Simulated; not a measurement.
# O, r2SCAN: a self-consistent calculation at fixed positions

Program: an electronic-structure code (development build), plane waves with its own PAW datasets. The system is an isolated atom, molecule or cluster in a periodic box.

## Input

Lengths are in Å, energies in eV and positions fractional. Keys for the starting density, mixing and convergence are left out.

```yaml
crystal:
  lattice:
    - [11.687556, 0.0, 0.0]
    - [0.0, 8.634278, 0.0]
    - [0.0, 0.0, 9.90442]
  atoms:
    - { symbol: O, position: [0.457399, 0.167953, 0.803727] }
kpoints:
  mp_grid: { grid: [1, 1, 1], shift: [0.0, 0.0, 0.0] }
magnetization:
  spin_polarized: false
scf:
  occupations: { method: fermi_dirac }
  lower_state_search: "off"
hamiltonian:
  pseudopotentials: { kind: paw }
  xc: r2scan
basis:
  ecutwfc: 500
```

## Result

- Free energy: -560.6442 eV per cell, -560.6442 eV per atom (its zero depends on the PAW datasets)
- Energy extrapolated to zero smearing: -560.4532 eV per cell
- Valence electrons: 6
- k-points at the start of the run: 1
- Spin: not polarised

Electrons near each atom are the smooth valence density's integral over a sphere (radii in Å: O 0.95). The spheres may overlap, only waves up to 11 Å⁻¹ are summed, and the values aren't ionic charges.

| Atom | Electrons |
|---|---|
| O 1 | 5.02 |

Long-wave Fourier components of the smooth valence density, as its integral over the cell times exp(-iG·r), in electrons:

| h k l | d, Å | Re | Im |
|---|---|---|---|
| 1 0 0 | 11.688 | -5.64 | -1.55 |
| 0 0 1 | 9.904 | 1.92 | 5.46 |
| 0 1 0 | 8.634 | 2.82 | -4.98 |
| 1 0 1 | 7.556 | -0.39 | -5.63 |
| 1 0 -1 | 7.556 | -3.21 | 4.64 |
| 1 1 0 | 6.945 | -3.94 | 3.96 |
| 1 -1 0 | 6.945 | -1.37 | -5.41 |
| 0 1 1 | 6.508 | 5.44 | 0.98 |
| 0 1 -1 | 6.508 | -3.64 | -4.16 |
| 2 0 0 | 5.844 | 4.66 | 2.77 |
| 1 1 1 | 5.686 | -4.87 | -2.32 |
| 1 1 -1 | 5.686 | 2.35 | 4.86 |
| 1 -1 1 | 5.686 | 4.49 | -2.98 |
| 1 -1 -1 | 5.686 | -5.37 | -0.48 |

This state isn't known to be the ground state.
